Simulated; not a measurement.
# RuSb, r2SCAN: a self-consistent calculation at fixed positions

Program: an electronic-structure code (development build), plane waves with its own PAW datasets. The cell is a known structure type with other elements put in, then strained and with its atoms displaced. It was generated, and needn't be a real material.

## Input

Lengths are in Å, energies in eV and positions fractional. Keys for the starting density, mixing and convergence are left out.

```yaml
crystal:
  lattice:
    - [-0.066057, 3.097943, 2.983282]
    - [3.020583, -0.07479, 2.992014]
    - [2.943383, 3.029475, 0.00241]
  atoms:
    - { symbol: Ru, position: [0.02329, 0.975338, 0.026766] }
    - { symbol: Sb, position: [0.217725, 0.267416, 0.235475] }
kpoints:
  mp_grid: { grid: [5, 5, 5], shift: [0.0, 0.0, 0.5] }
magnetization:
  spin_polarized: false
scf:
  occupations: { method: fermi_dirac }
  lower_state_search: "off"
hamiltonian:
  pseudopotentials: { kind: paw }
  xc: r2scan
basis:
  ecutwfc: 500
```

## Result

- Free energy: -12388.3264 eV per cell, -6194.1632 eV per atom (its zero depends on the PAW datasets)
- Energy extrapolated to zero smearing: -12388.2990 eV per cell
- Valence electrons: 31
- k-points at the start of the run: 63
- Spin: not polarised

Electrons near each atom are the smooth valence density's integral over a sphere (radii in Å: Ru 1.40, Sb 1.40). The spheres may overlap, only waves up to 11 Å⁻¹ are summed, and the values aren't ionic charges.

| Atom | Electrons |
|---|---|
| Ru 1 | 15.13 |
| Sb 2 | 13.27 |

Long-wave Fourier components of the smooth valence density, as its integral over the cell times exp(-iG·r), in electrons:

| h k l | d, Å | Re | Im |
|---|---|---|---|
| 0 1 0 | 3.562 | 9.84 | -8.27 |
| 1 0 0 | 3.549 | 12.9 | -11.5 |
| 1 1 1 | 3.450 | 8.88 | 7.89 |
| 0 0 1 | 3.446 | 11.5 | -11.6 |
| 1 0 1 | 3.099 | 0.77 | -5.73 |
| 0 1 1 | 3.013 | 0.84 | 0.03 |
| 1 1 0 | 2.986 | 0.87 | -0.77 |
| 1 -1 0 | 2.212 | 12.8 | 0.01 |
| 0 1 -1 | 2.152 | 12.4 | 0.79 |
| 2 1 1 | 2.148 | 12.1 | 0.45 |
| 1 2 1 | 2.125 | 12.6 | 0.44 |
| 1 0 -1 | 2.117 | 12.7 | 0.84 |
| 1 1 2 | 2.111 | 12.0 | -0.33 |
| 1 -1 1 | 1.883 | 6.82 | -7.33 |

This state isn't known to be the ground state.
